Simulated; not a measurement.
# Sr2F8Cu2, a composed functional: a self-consistent calculation at fixed positions

Program: an electronic-structure code (development build), plane waves with its own PAW datasets. The cell matches entry 1534089 of the Crystallography Open Database, at 1.046 times its volume per atom.

## Input

Lengths are in Å, energies in eV and positions fractional. Keys for the starting density, mixing and convergence are left out.

```yaml
crystal:
  lattice:
    - [-2.86451144, 2.86451144, 5.41734292]
    - [2.86451144, -2.86451144, 5.41734292]
    - [2.86451144, 2.86451144, -5.41734292]
  atoms:
    - { symbol: Sr, position: [0.25, 0.25, 0.0] }
    - { symbol: Sr, position: [0.75, 0.75, 0.0] }
    - { symbol: F, position: [0.7878, 0.2878, 0.8296] }
    - { symbol: F, position: [0.2878, 0.4582, 0.5] }
    - { symbol: F, position: [0.4582, 0.9582, 0.1704] }
    - { symbol: F, position: [0.9582, 0.7878, 0.5] }
    - { symbol: F, position: [0.7122, 0.5418, 0.5] }
    - { symbol: F, position: [0.2122, 0.7122, 0.1704] }
    - { symbol: F, position: [0.0418, 0.2122, 0.5] }
    - { symbol: F, position: [0.5418, 0.0418, 0.8296] }
    - { symbol: Cu, position: [0.5, 0.0, 0.5] }
    - { symbol: Cu, position: [0.0, 0.5, 0.5] }
kpoints:
  mp_grid: { grid: [4, 4, 5], shift: [0.0, 0.0, 0.0] }
magnetization:
  spin_polarized: true
scf:
  occupations: { method: gaussian, width: 0.0566 }
hamiltonian:
  pseudopotentials: { kind: paw }
  xc: { exchange: { rpbe: 0.58, b88: 0.42 }, correlation: lyp }
basis:
  ecutwfc: 420
```

## Result

- Free energy: -26871.6675 eV per cell, -2239.3056 eV per atom (its zero depends on the PAW datasets)
- Energy extrapolated to zero smearing: -26871.6675 eV per cell
- Valence electrons: 114
- k-points at the start of the run: 27
- Spin: collinear
- Total spin moment of the cell: about 2.0 μB

Electrons near each atom are the smooth valence density's integral over a sphere (radii in Å: Sr 1.40, F 0.96, Cu 1.40). The spheres may overlap, only waves up to 11 Å⁻¹ are summed, and the values aren't ionic charges. The spin moments are the program's own, from other spheres that don't overlap.

| Atom | Electrons | Spin moment, μB |
|---|---|---|
| Sr 1 | 7.99 | 0.00 |
| Sr 2 | 7.99 | 0.00 |
| F 3 | 6.72 | 0.07 |
| F 4 | 6.72 | 0.07 |
| F 5 | 6.72 | 0.07 |
| F 6 | 6.72 | 0.07 |
| F 7 | 6.72 | 0.07 |
| F 8 | 6.72 | 0.07 |
| F 9 | 6.72 | 0.07 |
| F 10 | 6.72 | 0.07 |
| Cu 11 | 19.06 | 0.71 |
| Cu 12 | 19.06 | 0.71 |

Long-wave Fourier components of the smooth valence density, as its integral over the cell times exp(-iG·r), in electrons:

| h k l | d, Å | Re | Im |
|---|---|---|---|
| 1 1 -1 | 5.417 | 20.6 | 0.00 |
| 0 0 1 | 4.051 | -32.6 | 0.00 |
| 1 -1 0 | 4.051 | -32.6 | 0.00 |
| 0 2 -1 | 3.244 | -40.1 | 0.00 |
| 1 1 0 | 3.244 | -40.1 | 0.00 |
| 1 1 -2 | 3.244 | -40.1 | 0.00 |
| 2 0 -1 | 3.244 | -40.1 | 0.00 |
| 1 -1 1 | 2.865 | 16.3 | 0.00 |
| 1 -1 -1 | 2.865 | 16.3 | 0.00 |
| 2 2 -2 | 2.709 | -5.85 | 0.00 |
| 0 2 0 | 2.532 | 18.5 | 0.00 |
| 0 2 -2 | 2.532 | 18.5 | 0.00 |
| 2 0 0 | 2.532 | 18.5 | 0.00 |
| 2 0 -2 | 2.532 | 18.5 | 0.00 |

This state isn't known to be the ground state.
